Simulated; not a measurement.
# HgO2, PBE: a self-consistent calculation at fixed positions

Program: an electronic-structure code (development build), plane waves with its own PAW datasets. The cell matches entry 1541145 of the Crystallography Open Database, at 0.992 times its volume per atom.

## Input

Lengths are in Å, energies in eV and positions fractional. Keys for the starting density, mixing and convergence are left out.

```yaml
crystal:
  lattice:
    - [2.228958, 2.7221, 0.0]
    - [2.228958, -2.7221, 0.0]
    - [1.11069, 0.0, -3.329137]
  atoms:
    - { symbol: Hg, position: [0.0, 0.0, 0.0] }
    - { symbol: O, position: [0.476, 0.476, 0.72] }
    - { symbol: O, position: [0.524, 0.524, 0.28] }
kpoints:
  mp_grid: { grid: [5, 5, 5], shift: [0.0, 0.0, 0.0] }
magnetization:
  spin_polarized: false
scf:
  occupations: { method: tetrahedron }
  lower_state_search: "off"
hamiltonian:
  pseudopotentials: { kind: paw }
  xc: pbe
basis:
  ecutwfc: 420
```

## Result

- Free energy: -14942.5560 eV per cell, -4980.8520 eV per atom (its zero depends on the PAW datasets)
- Valence electrons: 32
- k-points at the start of the run: 39
- Spin: not polarised

Electrons near each atom are the smooth valence density's integral over a sphere (radii in Å: Hg 1.40, O 0.95). The spheres may overlap, only waves up to 11 Å⁻¹ are summed, and the values aren't ionic charges.

| Atom | Electrons |
|---|---|
| Hg 1 | 18.67 |
| O 2 | 5.63 |
| O 3 | 5.63 |

Long-wave Fourier components of the smooth valence density, as the integral over the cell of the density times exp(-iG·r), in electrons:

| h k l | d, Å | Re | Im |
|---|---|---|---|
| 0 1 0 | 3.340 | 4.36 | 0.00 |
| 1 0 0 | 3.340 | 4.36 | 0.00 |
| 0 0 1 | 3.329 | 11.9 | 0.00 |
| 0 1 1 | 2.722 | 14.0 | 0.00 |
| 1 0 1 | 2.722 | 14.0 | 0.00 |
| 1 -1 0 | 2.722 | 19.3 | 0.00 |
| 1 1 0 | 2.114 | 14.7 | 0.00 |
| 1 1 1 | 2.113 | 5.66 | 0.00 |
| 0 1 -1 | 2.109 | 8.69 | 0.00 |
| 1 0 -1 | 2.109 | 8.69 | 0.00 |
| 1 -1 1 | 2.107 | 7.35 | 0.00 |
| 1 -1 -1 | 2.107 | 7.35 | 0.00 |
| 0 2 0 | 1.670 | 9.71 | 0.00 |
| 2 0 0 | 1.670 | 9.71 | 0.00 |

This state isn't known to be the ground state.
